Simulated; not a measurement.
# Sr3Cd3O3LaV, r2SCAN: a self-consistent calculation at fixed positions

Program: an electronic-structure code (development build), plane waves with its own PAW datasets. The cell is a stack of two films. It was generated, and needn't be a real material.

## Input

Lengths are in Å, energies in eV and positions fractional. Keys for the starting density, mixing and convergence are left out.

```yaml
crystal:
  lattice:
    - [4.061034, 0.025826, 0.027493]
    - [-0.025826, -3.904593, -0.047294]
    - [0.112477, 0.193483, 16.43872]
  atoms:
    - { symbol: Sr, position: [0.081227, 0.645779, 0.195661] }
    - { symbol: Sr, position: [0.11307, 0.655377, 0.43739] }
    - { symbol: Sr, position: [0.106875, 0.621141, 0.694565] }
    - { symbol: Cd, position: [0.602253, 0.16119, 0.065283] }
    - { symbol: Cd, position: [0.611029, 0.163505, 0.315889] }
    - { symbol: Cd, position: [0.591423, 0.151416, 0.567744] }
    - { symbol: O, position: [0.045197, 0.543808, 0.826531] }
    - { symbol: O, position: [0.048012, 0.091744, 0.941433] }
    - { symbol: O, position: [0.542858, 0.080848, 0.828031] }
    - { symbol: La, position: [0.569611, 0.591405, 0.94164] }
    - { symbol: V, position: [0.023901, 0.097304, 0.820891] }
kpoints:
  mp_grid: { grid: [5, 5, 2], shift: [0.5, 0.0, 0.0] }
magnetization:
  spin_polarized: true
scf:
  occupations: { method: fermi_dirac, width: 0.0264 }
hamiltonian:
  pseudopotentials: { kind: paw }
  xc: r2scan
basis:
  ecutwfc: 500
```

## Result

- Free energy: -46362.5909 eV per cell, -4214.7810 eV per atom (its zero depends on the PAW datasets)
- Energy extrapolated to zero smearing: -46362.5854 eV per cell
- Valence electrons: 132
- k-points at the start of the run: 26
- Spin: collinear
- Total spin moment of the cell: about 1.9 μB

Electrons near each atom are the smooth valence density's integral over a sphere (radii in Å: Sr 1.40, Cd 1.40, O 0.95, La 1.40, V 1.40). The spheres may overlap, only waves up to 11 Å⁻¹ are summed, and the values aren't ionic charges. The spin moments are the program's own, from other spheres that don't overlap.

| Atom | Electrons | Spin moment, μB |
|---|---|---|
| Sr 1 | 8.01 | -0.01 |
| Sr 2 | 8.01 | -0.03 |
| Sr 3 | 8.20 | 0.04 |
| Cd 4 | 18.88 | 0.00 |
| Cd 5 | 18.76 | -0.04 |
| Cd 6 | 18.72 | -0.05 |
| O 7 | 5.85 | -0.02 |
| O 8 | 5.62 | 0.00 |
| O 9 | 5.68 | -0.01 |
| La 10 | 8.17 | 0.02 |
| V 11 | 13.14 | 1.26 |

Long-wave Fourier components of the smooth valence density, as its integral over the cell times exp(-iG·r), in electrons:

| h k l | d, Å | Re | Im |
|---|---|---|---|
| 0 0 1 | 16.434 | 9.66 | 6.48 |
| 0 0 2 | 8.217 | 2.30 | 10.2 |
| 0 0 3 | 5.478 | -1.14 | 7.20 |
| 0 0 4 | 4.109 | -7.00 | -37.6 |
| 1 0 0 | 4.061 | -14.2 | 17.0 |
| 1 0 1 | 3.954 | 14.9 | 18.0 |
| 1 0 -1 | 3.930 | -4.80 | -16.1 |
| 0 1 0 | 3.904 | 21.2 | -31.9 |
| 0 1 -1 | 3.818 | 6.04 | -2.50 |
| 0 1 1 | 3.778 | -1.62 | -1.79 |
| 1 0 2 | 3.660 | -14.1 | 22.9 |
| 1 0 -2 | 3.621 | -23.7 | -5.31 |
| 0 1 -2 | 3.559 | 6.76 | -8.50 |
| 0 1 2 | 3.494 | 2.82 | -5.62 |

This state isn't known to be the ground state.
